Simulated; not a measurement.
# EuGeS4Li2, PBE: a self-consistent calculation at fixed positions

Program: an electronic-structure code (development build), plane waves with its own PAW datasets. The cell is strained, with displaced atoms. It was generated, and needn't be a real material.

## Input

Lengths are in Å, energies in eV and positions fractional. Keys for the starting density, mixing and convergence are left out.

```yaml
crystal:
  lattice:
    - [-3.528751, 3.402768, 3.879536]
    - [3.458037, -3.488114, 3.891979]
    - [3.438081, 3.397443, -3.952115]
  atoms:
    - { symbol: Eu, position: [0.040513, 0.012417, 0.053536] }
    - { symbol: Ge, position: [0.511004, 0.515188, 0.010936] }
    - { symbol: S, position: [0.389117, 0.436637, 0.508318] }
    - { symbol: S, position: [0.561165, 0.185772, 0.012307] }
    - { symbol: S, position: [0.790776, 0.804765, 0.305792] }
    - { symbol: S, position: [0.150046, 0.488197, 0.962618] }
    - { symbol: Li, position: [0.772887, 0.270607, 0.530054] }
    - { symbol: Li, position: [0.223132, 0.754497, 0.501672] }
kpoints:
  mp_grid: { grid: [4, 4, 4], shift: [0.5, 0.0, 0.5] }
magnetization:
  spin_polarized: false
scf:
  occupations: { method: fermi_dirac }
  lower_state_search: "off"
hamiltonian:
  pseudopotentials: { kind: paw }
  xc: pbe
basis:
  ecutwfc: 420
```

## Result

- Free energy: -17077.2517 eV per cell, -2134.6565 eV per atom (its zero depends on the PAW datasets)
- Energy extrapolated to zero smearing: -17076.7812 eV per cell
- Valence electrons: 61
- k-points at the start of the run: 32
- Spin: not polarised

Electrons near each atom are the smooth valence density's integral over a sphere (radii in Å: Eu 1.40, Ge 1.40, S 1.32, Li 1.40). The spheres may overlap, only waves up to 11 Å⁻¹ are summed, and the values aren't ionic charges.

| Atom | Electrons |
|---|---|
| Eu 1 | 14.76 |
| Ge 2 | 14.18 |
| S 3 | 5.34 |
| S 4 | 5.39 |
| S 5 | 6.07 |
| S 6 | 5.48 |
| Li 7 | 2.64 |
| Li 8 | 2.54 |

Long-wave Fourier components of the smooth valence density, as its integral over the cell times exp(-iG·r), in electrons:

| h k l | d, Å | Re | Im |
|---|---|---|---|
| 1 0 -1 | 5.204 | -2.70 | 0.98 |
| 0 1 -1 | 5.172 | -1.92 | 2.40 |
| 0 1 0 | 5.110 | -4.34 | -2.07 |
| 1 0 0 | 5.061 | -2.20 | -3.13 |
| 1 -1 0 | 4.906 | 23.4 | 0.01 |
| 0 0 1 | 4.777 | 22.2 | -7.93 |
| 1 1 -1 | 3.885 | 13.8 | -1.13 |
| 1 -1 -1 | 3.447 | 17.0 | 5.99 |
| 1 -1 1 | 3.399 | 14.5 | -9.62 |
| 1 1 -2 | 3.056 | 25.4 | 11.8 |
| 0 2 -1 | 3.050 | 21.2 | -6.77 |
| 2 0 -1 | 3.041 | 22.8 | -11.5 |
| 1 1 0 | 2.973 | 19.2 | 3.42 |
| 2 -1 -1 | 2.892 | 3.10 | 3.96 |

This state isn't known to be the ground state.
